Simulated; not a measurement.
# Na6S8Se2, a composed functional: a self-consistent calculation at fixed positions

Program: an electronic-structure code (development build), plane waves with its own PAW datasets. The cell is a known structure type with other elements put in, at an estimated volume. It was generated, and needn't be a real material.

## Input

Lengths are in Å, energies in eV and positions fractional. Keys for the starting density, mixing and convergence are left out.

```yaml
crystal:
  lattice:
    - [7.096892, 0.0, 0.0]
    - [0.0, 7.096892, 0.0]
    - [0.0, 0.0, 7.220005]
  atoms:
    - { symbol: Na, position: [0.0, 0.5, 0.0601] }
    - { symbol: Na, position: [0.5, 0.0, 0.9399] }
    - { symbol: Na, position: [0.5, 0.0, 0.4399] }
    - { symbol: Na, position: [0.0, 0.5, 0.5601] }
    - { symbol: Na, position: [0.0, 0.0, 0.5] }
    - { symbol: Na, position: [0.5, 0.5, 0.0] }
    - { symbol: S, position: [0.2056, 0.1724, 0.1829] }
    - { symbol: S, position: [0.1724, 0.7944, 0.8171] }
    - { symbol: S, position: [0.7944, 0.8276, 0.1829] }
    - { symbol: S, position: [0.8276, 0.2056, 0.8171] }
    - { symbol: S, position: [0.7056, 0.3276, 0.3171] }
    - { symbol: S, position: [0.6724, 0.7056, 0.6829] }
    - { symbol: S, position: [0.2944, 0.6724, 0.3171] }
    - { symbol: S, position: [0.3276, 0.2944, 0.6829] }
    - { symbol: Se, position: [0.0, 0.0, 0.0] }
    - { symbol: Se, position: [0.5, 0.5, 0.5] }
kpoints:
  mp_grid: { grid: [3, 3, 3], shift: [0.0, 0.0, 0.5] }
magnetization:
  spin_polarized: false
scf:
  occupations: { method: fermi_dirac, width: 0.0128 }
  lower_state_search: "off"
hamiltonian:
  pseudopotentials: { kind: paw }
  xc:
    exchange: { pbe: { weight: 1.0, kappa: 0.762, mu: 0.1965 } }
    correlation: { pbe: { weight: 1.0, beta: 0.0817 } }
basis:
  ecutwfc: 420
```

## Result

- Free energy: -26973.8202 eV per cell, -1685.8638 eV per atom (its zero depends on the PAW datasets)
- Energy extrapolated to zero smearing: -26973.8195 eV per cell
- Valence electrons: 134
- k-points at the start of the run: 6
- Spin: not polarised

Electrons near each atom are the smooth valence density's integral over a sphere (radii in Å: Na 1.40, S 1.32, Se 1.40). The spheres may overlap, only waves up to 11 Å⁻¹ are summed, and the values aren't ionic charges.

| Atom | Electrons |
|---|---|
| Na 1 | 8.23 |
| Na 2 | 8.23 |
| Na 3 | 8.23 |
| Na 4 | 8.23 |
| Na 5 | 8.19 |
| Na 6 | 8.19 |
| S 7 | 5.22 |
| S 8 | 5.22 |
| S 9 | 5.22 |
| S 10 | 5.22 |
| S 11 | 5.22 |
| S 12 | 5.22 |
| S 13 | 5.22 |
| S 14 | 5.22 |
| Se 15 | 15.07 |
| Se 16 | 15.07 |

Long-wave Fourier components of the smooth valence density, as its integral over the cell times exp(-iG·r), in electrons:

| h k l | d, Å | Re | Im |
|---|---|---|---|
| 0 1 1 | 5.061 | 16.9 | 0.00 |
| 0 1 -1 | 5.061 | 16.9 | 0.00 |
| 1 0 1 | 5.061 | 16.9 | 0.00 |
| 1 0 -1 | 5.061 | 16.9 | 0.00 |
| 1 1 0 | 5.018 | 16.0 | 0.00 |
| 1 -1 0 | 5.018 | 16.0 | 0.00 |
| 0 0 2 | 3.610 | 40.3 | 0.00 |
| 0 2 0 | 3.548 | 46.9 | 0.00 |
| 2 0 0 | 3.548 | 46.9 | 0.00 |
| 0 1 2 | 3.218 | 0.00 | 17.1 |
| 0 1 -2 | 3.218 | 0.00 | -17.1 |
| 1 0 2 | 3.218 | 0.00 | -17.1 |
| 1 0 -2 | 3.218 | 0.00 | 17.1 |
| 0 2 1 | 3.185 | 0.00 | -3.11 |

This state isn't known to be the ground state.
